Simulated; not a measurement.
# Er12Rh4, PBE: a self-consistent calculation at fixed positions

Program: an electronic-structure code (development build), plane waves with its own PAW datasets. The cell matches entry 1525130 of the Crystallography Open Database, at 0.966 times its volume per atom.

## Input

Lengths are in Å, energies in eV and positions fractional. Keys for the starting density, mixing and convergence are left out.

```yaml
crystal:
  lattice:
    - [6.99384595, 0.0, 0.0]
    - [0.0, 9.12906959, 0.0]
    - [0.0, 0.0, 6.1466762]
  atoms:
    - { symbol: Er, position: [0.18, 0.061, 0.667] }
    - { symbol: Er, position: [0.32, 0.939, 0.167] }
    - { symbol: Er, position: [0.68, 0.439, 0.833] }
    - { symbol: Er, position: [0.82, 0.561, 0.333] }
    - { symbol: Er, position: [0.82, 0.939, 0.333] }
    - { symbol: Er, position: [0.68, 0.061, 0.833] }
    - { symbol: Er, position: [0.32, 0.561, 0.167] }
    - { symbol: Er, position: [0.18, 0.439, 0.667] }
    - { symbol: Er, position: [0.021, 0.25, 0.138] }
    - { symbol: Er, position: [0.479, 0.75, 0.638] }
    - { symbol: Er, position: [0.521, 0.25, 0.362] }
    - { symbol: Er, position: [0.979, 0.75, 0.862] }
    - { symbol: Rh, position: [0.389, 0.25, 0.937] }
    - { symbol: Rh, position: [0.111, 0.75, 0.437] }
    - { symbol: Rh, position: [0.889, 0.25, 0.563] }
    - { symbol: Rh, position: [0.611, 0.75, 0.063] }
  symmetry: { detect: false, time_reversal: true }
kpoints:
  mp_grid: { grid: [3, 2, 3], shift: [0.0, 0.5, 0.0] }
magnetization:
  spin_polarized: true
scf:
  occupations: { method: fermi_dirac }
  lower_state_search: "off"
hamiltonian:
  pseudopotentials: { kind: paw }
  xc: pbe
basis:
  ecutwfc: 420
```

## Result

- Free energy: -170665.7559 eV per cell, -10666.6097 eV per atom (its zero depends on the PAW datasets)
- Energy extrapolated to zero smearing: -170664.9035 eV per cell
- Valence electrons: 332
- k-points at the start of the run: 9
- Spin: collinear

Electrons near each atom are the smooth valence density's integral over a sphere (radii in Å: Er 1.40, Rh 1.40). The spheres may overlap, only waves up to 11 Å⁻¹ are summed, and the values aren't ionic charges. The spin moments are the program's own, from other spheres that don't overlap.

| Atom | Electrons | Spin moment, μB |
|---|---|---|
| Er 1 | 20.05 | 2.53 |
| Er 2 | 20.05 | 2.53 |
| Er 3 | 20.05 | 2.53 |
| Er 4 | 20.05 | 2.53 |
| Er 5 | 20.05 | 2.53 |
| Er 6 | 20.05 | 2.53 |
| Er 7 | 20.05 | 2.53 |
| Er 8 | 20.05 | 2.53 |
| Er 9 | 20.01 | 2.51 |
| Er 10 | 20.01 | 2.51 |
| Er 11 | 20.01 | 2.51 |
| Er 12 | 20.01 | 2.51 |
| Rh 13 | 16.43 | 0.03 |
| Rh 14 | 16.43 | 0.03 |
| Rh 15 | 16.43 | 0.03 |
| Rh 16 | 16.43 | 0.03 |

Long-wave Fourier components of the smooth valence density, as its integral over the cell times exp(-iG·r), in electrons:

| h k l | d, Å | Re | Im |
|---|---|---|---|
| 0 1 1 | 5.099 | 13.9 | 0.00 |
| 0 1 -1 | 5.099 | -13.9 | 0.00 |
| 1 0 1 | 4.617 | -23.8 | 0.00 |
| 1 0 -1 | 4.617 | -23.8 | 0.00 |
| 0 2 0 | 4.564 | -24.0 | 0.00 |
| 1 1 1 | 4.120 | -14.2 | 0.00 |
| 1 1 -1 | 4.120 | -14.2 | 0.00 |
| 1 -1 1 | 4.120 | 14.2 | 0.00 |
| 1 -1 -1 | 4.120 | 14.2 | 0.00 |
| 2 0 0 | 3.497 | -11.0 | 0.00 |
| 2 1 0 | 3.265 | -5.77 | 0.00 |
| 2 -1 0 | 3.265 | 5.77 | 0.00 |
| 1 2 1 | 3.246 | -25.0 | 0.00 |
| 1 2 -1 | 3.246 | -25.0 | 0.00 |

This state isn't known to be the ground state. An open f shell has many self-consistent states, and a run often ends in a higher one.
